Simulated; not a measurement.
# Ni8Yb4, PBE: a self-consistent calculation at fixed positions

Program: an electronic-structure code (development build), plane waves with its own PAW datasets. The cell is a crystal's, with a point defect. It was generated, and needn't be a real material.

## Input

Lengths are in Å, energies in eV and positions fractional. Keys for the starting density, mixing and convergence are left out.

```yaml
crystal:
  lattice:
    - [-3.505032, 7.511445, 3.734273]
    - [3.401398, 0.065239, 3.500161]
    - [3.429179, 3.699067, 0.037457]
  atoms:
    - { symbol: Ni, position: [0.311688, 0.942974, 0.621336] }
    - { symbol: Ni, position: [0.817666, 0.448262, 0.602438] }
    - { symbol: Ni, position: [0.062592, 0.69038, 0.624694] }
    - { symbol: Yb, position: [0.55634, 0.184838, 0.628245] }
    - { symbol: Ni, position: [0.313991, 0.939648, 0.130049] }
    - { symbol: Ni, position: [0.812924, 0.429761, 0.133861] }
    - { symbol: Ni, position: [0.32122, 0.451389, 0.616499] }
    - { symbol: Ni, position: [0.811198, 0.922547, 0.635415] }
    - { symbol: Yb, position: [0.006865, 0.002352, 0.009352] }
    - { symbol: Yb, position: [0.504341, 0.489172, 0.000492] }
    - { symbol: Yb, position: [0.13352, 0.379593, 0.248688] }
    - { symbol: Ni, position: [0.628707, 0.8831, 0.250945] }
kpoints:
  mp_grid: { grid: [2, 4, 5], shift: [0.5, 0.0, 0.5] }
magnetization:
  spin_polarized: false
scf:
  occupations: { method: methfessel_paxton, width: 0.0392 }
  lower_state_search: "off"
hamiltonian:
  pseudopotentials: { kind: paw }
  xc: pbe
basis:
  ecutwfc: 420
```

## Result

- Free energy: -101898.5689 eV per cell, -8491.5474 eV per atom (its zero depends on the PAW datasets)
- Energy extrapolated to zero smearing: -101898.5688 eV per cell
- Valence electrons: 240
- k-points at the start of the run: 20
- Spin: not polarised

Electrons near each atom are the smooth valence density's integral over a sphere (radii in Å: Ni 1.38, Yb 1.40). The spheres may overlap, only waves up to 11 Å⁻¹ are summed, and the values aren't ionic charges.

| Atom | Electrons |
|---|---|
| Ni 1 | 17.82 |
| Ni 2 | 17.72 |
| Ni 3 | 17.76 |
| Yb 4 | 22.67 |
| Ni 5 | 17.88 |
| Ni 6 | 17.73 |
| Ni 7 | 17.85 |
| Ni 8 | 17.73 |
| Yb 9 | 22.16 |
| Yb 10 | 22.25 |
| Yb 11 | 22.19 |
| Ni 12 | 17.33 |

Long-wave Fourier components of the smooth valence density, as its integral over the cell times exp(-iG·r), in electrons:

| h k l | d, Å | Re | Im |
|---|---|---|---|
| 1 0 0 | 8.414 | -2.61 | -3.22 |
| 1 0 1 | 4.371 | -0.96 | -8.04 |
| 2 0 0 | 4.207 | -2.33 | 6.57 |
| 0 1 0 | 4.202 | -1.30 | -5.67 |
| 0 1 1 | 4.169 | -1.86 | 3.15 |
| 1 1 1 | 4.123 | -6.64 | -11.9 |
| 0 0 1 | 4.075 | -10.1 | 7.97 |
| 1 -1 0 | 4.029 | -6.58 | -15.3 |
| 2 0 1 | 3.708 | 4.00 | 2.36 |
| 1 1 0 | 3.537 | 1.64 | 5.43 |
| 1 -1 -1 | 3.441 | 3.43 | 2.13 |
| 2 1 1 | 3.364 | 7.86 | 2.39 |
| 2 -1 0 | 3.248 | 5.18 | 3.64 |
| 1 0 -1 | 3.222 | 4.90 | 4.43 |

This state isn't known to be the ground state.
